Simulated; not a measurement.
# Sr2Au2Bi2, PBE: a self-consistent calculation at fixed positions

Program: an electronic-structure code (development build), plane waves with its own PAW datasets. The cell is disordered. It was generated, and needn't be a real material.

## Input

Lengths are in Å, energies in eV and positions fractional. Keys for the starting density, mixing and convergence are left out.

```yaml
crystal:
  lattice:
    - [5.176029, -0.421944, -0.993642]
    - [-0.005762, 5.505446, -0.904524]
    - [0.150317, -0.649028, 6.203139]
  atoms:
    - { symbol: Sr, position: [0.686147, 0.928058, 0.428437] }
    - { symbol: Sr, position: [0.181041, 0.490139, 0.108905] }
    - { symbol: Au, position: [0.783038, 0.509612, 0.681067] }
    - { symbol: Au, position: [0.810124, 0.998351, 0.955529] }
    - { symbol: Bi, position: [0.223288, 0.270399, 0.542913] }
    - { symbol: Bi, position: [0.275068, 0.854067, 0.797113] }
kpoints:
  mp_grid: { grid: [4, 4, 3], shift: [0.5, 0.5, 0.5] }
magnetization:
  spin_polarized: false
scf:
  occupations: { method: fermi_dirac }
  lower_state_search: "off"
hamiltonian:
  pseudopotentials: { kind: paw }
  xc: pbe
basis:
  ecutwfc: 420
```

## Result

- Free energy: -58181.6379 eV per cell, -9696.9396 eV per atom (its zero depends on the PAW datasets)
- Energy extrapolated to zero smearing: -58181.5892 eV per cell
- Valence electrons: 88
- k-points at the start of the run: 24
- Spin: not polarised

Electrons near each atom are the smooth valence density's integral over a sphere (radii in Å: Sr 1.40, Au 1.40, Bi 1.40). The spheres may overlap, only waves up to 11 Å⁻¹ are summed, and the values aren't ionic charges.

| Atom | Electrons |
|---|---|
| Sr 1 | 8.10 |
| Sr 2 | 8.07 |
| Au 3 | 17.86 |
| Au 4 | 17.86 |
| Bi 5 | 12.95 |
| Bi 6 | 12.91 |

Long-wave Fourier components of the smooth valence density, as the integral over the cell of the density times exp(-iG·r), in electrons:

| h k l | d, Å | Re | Im |
|---|---|---|---|
| 0 0 1 | 5.926 | -0.31 | 26.7 |
| 0 1 0 | 5.357 | 5.10 | 1.36 |
| 1 0 0 | 5.200 | 9.60 | 7.48 |
| 0 1 -1 | 4.663 | 19.4 | 12.1 |
| 1 0 -1 | 4.298 | 11.4 | 1.90 |
| 1 -1 0 | 3.921 | 2.14 | 8.84 |
| 1 0 1 | 3.609 | 0.41 | 6.55 |
| 1 1 -1 | 3.570 | -0.77 | 11.1 |
| 1 1 0 | 3.567 | -8.33 | 0.88 |
| 0 1 1 | 3.521 | 7.86 | 6.20 |
| 1 -1 1 | 3.381 | 10.2 | 7.70 |
| 1 -1 -1 | 3.170 | -22.3 | 15.9 |
| 0 0 2 | 2.963 | 6.40 | -3.22 |
| 0 1 -2 | 2.961 | 22.8 | -36.3 |

This state isn't known to be the ground state.
